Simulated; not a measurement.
# Pt4Zr4P4, r2SCAN: a self-consistent calculation at fixed positions

Program: an electronic-structure code (development build), plane waves with its own PAW datasets. The cell is a known structure type with other elements put in, at an estimated volume, with no exact symmetry. It was generated, and needn't be a real material.

## Input

Lengths are in Å, energies in eV and positions fractional. Keys for the starting density, mixing and convergence are left out.

```yaml
crystal:
  lattice:
    - [6.6843784, 0.02852114, 0.078926]
    - [0.01702785, 4.00869419, -0.01029751]
    - [0.09085964, -0.01985472, 7.76917868]
  atoms:
    - { symbol: Pt, position: [0.134944, 0.236293, 0.060301] }
    - { symbol: Pt, position: [0.365197, 0.747651, 0.565971] }
    - { symbol: Pt, position: [0.636144, 0.242539, 0.428794] }
    - { symbol: Pt, position: [0.866915, 0.748725, 0.937428] }
    - { symbol: Zr, position: [0.018732, 0.256163, 0.685265] }
    - { symbol: Zr, position: [0.470168, 0.746315, 0.18928] }
    - { symbol: Zr, position: [0.534502, 0.247572, 0.810584] }
    - { symbol: Zr, position: [0.97568, 0.747853, 0.322417] }
    - { symbol: P, position: [0.251062, 0.257242, 0.373663] }
    - { symbol: P, position: [0.235425, 0.734588, 0.879633] }
    - { symbol: P, position: [0.749611, 0.249651, 0.12864] }
    - { symbol: P, position: [0.747027, 0.751939, 0.619205] }
kpoints:
  mp_grid: { grid: [3, 5, 3], shift: [0.0, 0.5, 0.5] }
magnetization:
  spin_polarized: false
scf:
  occupations: { method: fermi_dirac }
  lower_state_search: "off"
hamiltonian:
  pseudopotentials: { kind: paw }
  xc: r2scan
basis:
  ecutwfc: 500
```

## Result

- Free energy: -69976.7061 eV per cell, -5831.3922 eV per atom (its zero depends on the PAW datasets)
- Energy extrapolated to zero smearing: -69976.5788 eV per cell
- Valence electrons: 140
- k-points at the start of the run: 23
- Spin: not polarised

Electrons near each atom are the smooth valence density's integral over a sphere (radii in Å: Pt 1.40, Zr 1.40, P 1.39). The spheres may overlap, only waves up to 11 Å⁻¹ are summed, and the values aren't ionic charges.

| Atom | Electrons |
|---|---|
| Pt 1 | 17.15 |
| Pt 2 | 17.11 |
| Pt 3 | 17.17 |
| Pt 4 | 17.14 |
| Zr 5 | 9.95 |
| Zr 6 | 9.94 |
| Zr 7 | 9.90 |
| Zr 8 | 9.95 |
| P 9 | 4.78 |
| P 10 | 4.82 |
| P 11 | 4.81 |
| P 12 | 4.80 |

Long-wave Fourier components of the smooth valence density, as its integral over the cell times exp(-iG·r), in electrons:

| h k l | d, Å | Re | Im |
|---|---|---|---|
| 0 0 1 | 7.768 | -0.45 | -0.35 |
| 1 0 0 | 6.683 | 0.72 | 0.63 |
| 1 0 1 | 5.126 | 22.4 | 0.51 |
| 1 0 -1 | 5.008 | 22.6 | -1.30 |
| 0 1 0 | 4.008 | 0.63 | 0.07 |
| 0 0 2 | 3.884 | 15.4 | 1.31 |
| 0 1 -1 | 3.570 | 1.31 | 0.23 |
| 0 1 1 | 3.554 | -0.19 | -1.28 |
| 1 1 0 | 3.451 | 1.12 | 0.30 |
| 1 -1 0 | 3.425 | -1.01 | -0.02 |
| 1 0 2 | 3.393 | -18.7 | -0.28 |
| 2 0 0 | 3.341 | 10.3 | -0.29 |
| 1 0 -2 | 3.324 | 22.6 | -1.54 |
| 1 1 1 | 3.162 | -23.1 | -1.53 |

This state isn't known to be the ground state.
